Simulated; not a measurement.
# Ga8N7, r2SCAN: a self-consistent calculation at fixed positions

Program: an electronic-structure code (development build), plane waves with its own PAW datasets. The cell is a crystal's, with a point defect. It was generated, and needn't be a real material.

## Input

Lengths are in Å, energies in eV and positions fractional. Keys for the starting density, mixing and convergence are left out.

```yaml
crystal:
  lattice:
    - [0.0, 4.50388349, 4.50388349]
    - [4.50388349, 0.0, 4.50388349]
    - [4.50388349, 4.50388349, 0.0]
  atoms:
    - { symbol: Ga, position: [0.0, 0.0, 0.0] }
    - { symbol: Ga, position: [0.0, 0.0, 0.5] }
    - { symbol: Ga, position: [0.0, 0.5, 0.0] }
    - { symbol: Ga, position: [0.021271028, 0.492909657, 0.492909657], spin: 0.25 }
    - { symbol: Ga, position: [0.5, 0.0, 0.0] }
    - { symbol: Ga, position: [0.492909657, 0.021271028, 0.492909657], spin: 0.25 }
    - { symbol: Ga, position: [0.492909657, 0.492909657, 0.021271028], spin: 0.25 }
    - { symbol: Ga, position: [0.492909657, 0.492909657, 0.492909657], spin: 0.25 }
    - { symbol: "N", position: [0.125, 0.125, 0.125] }
    - { symbol: "N", position: [0.125, 0.125, 0.625] }
    - { symbol: "N", position: [0.125, 0.625, 0.125] }
    - { symbol: "N", position: [0.125, 0.625, 0.625] }
    - { symbol: "N", position: [0.625, 0.125, 0.125] }
    - { symbol: "N", position: [0.625, 0.125, 0.625] }
    - { symbol: "N", position: [0.625, 0.625, 0.125] }
kpoints:
  mp_grid: { grid: [4, 4, 4], shift: [0.0, 0.0, 0.0] }
magnetization:
  spin_polarized: true
scf:
  occupations: { method: gaussian, width: 0.0208 }
hamiltonian:
  pseudopotentials: { kind: paw }
  xc: r2scan
basis:
  ecutwfc: 500
```

## Result

- Free energy: -33021.7984 eV per cell, -2201.4532 eV per atom (its zero depends on the PAW datasets)
- Energy extrapolated to zero smearing: -33021.7973 eV per cell
- Valence electrons: 139
- k-points at the start of the run: 8
- Spin: collinear, with every site's spin moment under 0.01 μB

Electrons near each atom are the smooth valence density's integral over a sphere (radii in Å: Ga 1.40, N 1.02). The spheres may overlap, only waves up to 11 Å⁻¹ are summed, and the values aren't ionic charges.

| Atom | Electrons |
|---|---|
| Ga 1 | 12.94 |
| Ga 2 | 12.94 |
| Ga 3 | 12.94 |
| Ga 4 | 12.81 |
| Ga 5 | 12.94 |
| Ga 6 | 12.81 |
| Ga 7 | 12.81 |
| Ga 8 | 12.81 |
| N 9 | 5.04 |
| N 10 | 5.05 |
| N 11 | 5.05 |
| N 12 | 5.05 |
| N 13 | 5.05 |
| N 14 | 5.05 |
| N 15 | 5.05 |

Long-wave Fourier components of the smooth valence density, as its integral over the cell times exp(-iG·r), in electrons:

| h k l | d, Å | Re | Im |
|---|---|---|---|
| 0 0 1 | 5.201 | 2.98 | -6.02 |
| 0 1 0 | 5.201 | 2.98 | -6.02 |
| 1 0 0 | 5.201 | 2.98 | -6.02 |
| 1 1 1 | 5.201 | -2.98 | -6.02 |
| 0 1 1 | 4.504 | 0.00 | 7.88 |
| 1 0 1 | 4.504 | 0.00 | 7.88 |
| 1 1 0 | 4.504 | 0.00 | 7.88 |
| 0 1 -1 | 3.185 | -3.30 | 0.00 |
| 1 0 -1 | 3.185 | -3.30 | 0.00 |
| 1 1 2 | 3.185 | 3.30 | 0.00 |
| 1 2 1 | 3.185 | 3.30 | 0.00 |
| 1 -1 0 | 3.185 | -3.30 | 0.00 |
| 2 1 1 | 3.185 | 3.30 | 0.00 |
| 0 1 2 | 2.716 | -1.88 | -3.00 |

This state isn't known to be the ground state.
